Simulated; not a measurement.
# RbBH4, PBE: a self-consistent calculation at fixed positions

Program: an electronic-structure code (development build), plane waves with its own PAW datasets. The cell is a slab in vacuum. It was generated, and needn't be a real material.

## Input

Lengths are in Å, energies in eV and positions fractional. Keys for the starting density, mixing and convergence are left out.

```yaml
crystal:
  lattice:
    - [3.678086, 0.0, 0.0]
    - [-0.008897, -3.923922, 0.0]
    - [0.0, 0.0, 13.132103]
  atoms:
    - { symbol: Rb, position: [0.03303, 0.986462, 0.102274] }
    - { symbol: B, position: [0.538585, 0.465541, 0.249733] }
    - { symbol: H, position: [0.56965, 0.683147, 0.178453] }
    - { symbol: H, position: [0.489996, 0.685107, 0.033072] }
    - { symbol: H, position: [0.307017, 0.346035, 0.25028] }
    - { symbol: H, position: [0.810777, 0.330343, 0.260468] }
kpoints:
  mp_grid: { grid: [5, 5, 1], shift: [0.0, 0.0, 0.0] }
magnetization:
  spin_polarized: false
scf:
  occupations: { method: fermi_dirac }
  lower_state_search: "off"
hamiltonian:
  pseudopotentials: { kind: paw }
  xc: pbe
basis:
  ecutwfc: 420
```

## Result

- Free energy: -3483.6862 eV per cell, -580.6144 eV per atom (its zero depends on the PAW datasets)
- Energy extrapolated to zero smearing: -3483.6801 eV per cell
- Valence electrons: 16
- k-points at the start of the run: 13
- Spin: not polarised

Electrons near each atom are the smooth valence density's integral over a sphere (radii in Å: Rb 1.40, B 1.15, H 0.66). The spheres may overlap, only waves up to 11 Å⁻¹ are summed, and the values aren't ionic charges.

| Atom | Electrons |
|---|---|
| Rb 1 | 7.54 |
| B 2 | 3.44 |
| H 3 | 0.75 |
| H 4 | 0.60 |
| H 5 | 1.01 |
| H 6 | 0.84 |

Long-wave Fourier components of the smooth valence density, as its integral over the cell times exp(-iG·r), in electrons:

| h k l | d, Å | Re | Im |
|---|---|---|---|
| 0 0 1 | 13.132 | 8.23 | -11.0 |
| 0 0 2 | 6.566 | -1.96 | -8.11 |
| 0 0 3 | 4.377 | -2.04 | -2.16 |
| 0 1 0 | 3.924 | 2.07 | 0.26 |
| 0 1 1 | 3.760 | 2.98 | 1.38 |
| 0 1 -1 | 3.760 | 4.37 | 1.83 |
| 1 0 0 | 3.678 | 1.73 | -0.35 |
| 1 0 1 | 3.542 | 2.73 | -1.30 |
| 1 0 -1 | 3.542 | 2.57 | -0.26 |
| 0 1 2 | 3.368 | 4.95 | -2.10 |
| 0 1 -2 | 3.368 | 2.15 | 6.24 |
| 0 0 4 | 3.283 | -0.37 | -2.52 |
| 1 0 2 | 3.209 | 1.57 | -4.16 |
| 1 0 -2 | 3.209 | 3.09 | 2.45 |

This state isn't known to be the ground state.
